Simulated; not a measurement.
# Te2Cd4Cl4N6, PBE: a self-consistent calculation at fixed positions

Program: an electronic-structure code (development build), plane waves with its own PAW datasets. The cell is a known structure type with other elements put in, then strained and with its atoms displaced. It was generated, and needn't be a real material.

## Input

Lengths are in Å, energies in eV and positions fractional. Keys for the starting density, mixing and convergence are left out.

```yaml
crystal:
  lattice:
    - [6.584802, -0.200826, -0.145938]
    - [0.654339, 6.453574, -0.099923]
    - [2.751544, 2.452259, 6.85314]
  atoms:
    - { symbol: Te, position: [0.228179, 0.238307, 0.759286] }
    - { symbol: Te, position: [0.774489, 0.759607, 0.237335] }
    - { symbol: Cd, position: [0.715654, 0.555618, 0.728213] }
    - { symbol: Cd, position: [0.28511, 0.447807, 0.268445] }
    - { symbol: Cd, position: [0.271226, 0.820989, 0.541497] }
    - { symbol: Cd, position: [0.723359, 0.181977, 0.461057] }
    - { symbol: Cl, position: [0.150993, 0.083739, 0.237103] }
    - { symbol: Cl, position: [0.844773, 0.926496, 0.759536] }
    - { symbol: Cl, position: [0.685403, 0.295828, 0.089133] }
    - { symbol: Cl, position: [0.308995, 0.701558, 0.911262] }
    - { symbol: "N", position: [0.515115, 0.330516, 0.708435] }
    - { symbol: "N", position: [0.491769, 0.659465, 0.301602] }
    - { symbol: "N", position: [0.334232, 0.162653, 0.537711] }
    - { symbol: "N", position: [0.668589, 0.827413, 0.467761] }
    - { symbol: "N", position: [0.093297, 0.510665, 0.646172] }
    - { symbol: "N", position: [0.912124, 0.507069, 0.348563] }
kpoints:
  mp_grid: { grid: [3, 3, 3], shift: [0.5, 0.0, 0.5] }
magnetization:
  spin_polarized: false
scf:
  occupations: { method: fermi_dirac }
  lower_state_search: "off"
hamiltonian:
  pseudopotentials: { kind: paw }
  xc: pbe
basis:
  ecutwfc: 420
```

## Result

- Free energy: -53590.1105 eV per cell, -3349.3819 eV per atom (its zero depends on the PAW datasets)
- Energy extrapolated to zero smearing: -53589.8901 eV per cell
- Valence electrons: 170
- k-points at the start of the run: 14
- Spin: not polarised

Electrons near each atom are the smooth valence density's integral over a sphere (radii in Å: Te 1.40, Cd 1.40, Cl 1.28, N 1.02). The spheres may overlap, only waves up to 11 Å⁻¹ are summed, and the values aren't ionic charges.

| Atom | Electrons |
|---|---|
| Te 1 | 14.76 |
| Te 2 | 14.87 |
| Cd 3 | 18.72 |
| Cd 4 | 18.69 |
| Cd 5 | 18.70 |
| Cd 6 | 18.65 |
| Cl 7 | 6.18 |
| Cl 8 | 6.18 |
| Cl 9 | 6.18 |
| Cl 10 | 6.19 |
| N 11 | 4.76 |
| N 12 | 4.79 |
| N 13 | 4.84 |
| N 14 | 4.79 |
| N 15 | 4.70 |
| N 16 | 4.75 |

Long-wave Fourier components of the smooth valence density, as its integral over the cell times exp(-iG·r), in electrons:

| h k l | d, Å | Re | Im |
|---|---|---|---|
| 0 0 1 | 6.945 | -44.0 | 0.40 |
| 1 0 0 | 6.228 | -12.9 | 0.00 |
| 0 1 0 | 6.106 | -19.0 | 0.36 |
| 1 0 1 | 5.614 | 7.46 | -0.53 |
| 0 1 1 | 5.596 | -5.33 | 0.64 |
| 1 1 1 | 4.705 | 14.2 | 0.47 |
| 1 -1 0 | 4.456 | 11.7 | -1.35 |
| 1 1 0 | 4.270 | 0.61 | 0.90 |
| 1 0 -1 | 4.039 | 4.12 | 0.12 |
| 0 1 -1 | 3.978 | -12.3 | -1.35 |
| 1 -1 -1 | 3.773 | -2.52 | 1.48 |
| 1 -1 1 | 3.728 | 44.9 | 0.45 |
| 1 1 2 | 3.605 | 32.0 | 0.23 |
| 0 1 2 | 3.569 | 41.0 | -0.32 |

This state isn't known to be the ground state.
